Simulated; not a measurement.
# Ba2Br2F2, PBE: a self-consistent calculation at fixed positions

Program: an electronic-structure code (development build), plane waves with its own PAW datasets. The cell is strained, with displaced atoms. It was generated, and needn't be a real material.

## Input

Lengths are in Å, energies in eV and positions fractional. Keys for the starting density, mixing and convergence are left out.

```yaml
crystal:
  lattice:
    - [4.696925, -0.062624, 0.039641]
    - [-0.062624, 4.463946, -0.075041]
    - [0.065432, -0.123865, 7.452317]
  atoms:
    - { symbol: Ba, position: [0.21663, 0.251941, 0.201932] }
    - { symbol: Ba, position: [0.76936, 0.792631, 0.815466] }
    - { symbol: Br, position: [0.309022, 0.164118, 0.622894] }
    - { symbol: Br, position: [0.718914, 0.686421, 0.374692] }
    - { symbol: F, position: [0.776383, 0.254114, 0.011809] }
    - { symbol: F, position: [0.234862, 0.752891, 0.024466] }
kpoints:
  mp_grid: { grid: [4, 4, 3], shift: [0.0, 0.5, 0.0] }
magnetization:
  spin_polarized: false
scf:
  occupations: { method: fermi_dirac }
  lower_state_search: "off"
hamiltonian:
  pseudopotentials: { kind: paw }
  xc: pbe
basis:
  ecutwfc: 420
```

## Result

- Free energy: -19094.7871 eV per cell, -3182.4645 eV per atom (its zero depends on the PAW datasets)
- Energy extrapolated to zero smearing: -19094.7871 eV per cell
- Valence electrons: 48
- k-points at the start of the run: 24
- Spin: not polarised

Electrons near each atom are the smooth valence density's integral over a sphere (radii in Å: Ba 1.40, Br 1.40, F 0.96). The spheres may overlap, only waves up to 11 Å⁻¹ are summed, and the values aren't ionic charges.

| Atom | Electrons |
|---|---|
| Ba 1 | 7.36 |
| Ba 2 | 7.34 |
| Br 3 | 6.13 |
| Br 4 | 6.13 |
| F 5 | 6.71 |
| F 6 | 6.70 |

Long-wave Fourier components of the smooth valence density, as its integral over the cell times exp(-iG·r), in electrons:

| h k l | d, Å | Re | Im |
|---|---|---|---|
| 0 0 1 | 7.448 | 10.3 | -1.96 |
| 1 0 0 | 4.695 | 0.91 | 0.26 |
| 0 1 0 | 4.461 | 2.01 | 0.11 |
| 1 0 1 | 4.002 | -0.25 | -0.72 |
| 1 0 -1 | 3.943 | 7.99 | 1.54 |
| 0 1 -1 | 3.884 | 3.54 | -3.76 |
| 0 1 1 | 3.772 | -3.25 | 4.09 |
| 0 0 2 | 3.724 | 4.71 | -1.97 |
| 1 -1 0 | 3.278 | 1.78 | -1.76 |
| 1 1 0 | 3.191 | -1.88 | -2.32 |
| 1 -1 1 | 3.041 | -10.5 | 3.08 |
| 1 -1 -1 | 2.962 | -13.1 | 2.17 |
| 1 1 -1 | 2.947 | 14.8 | 2.36 |
| 1 0 2 | 2.942 | -9.91 | 0.61 |

This state isn't known to be the ground state.
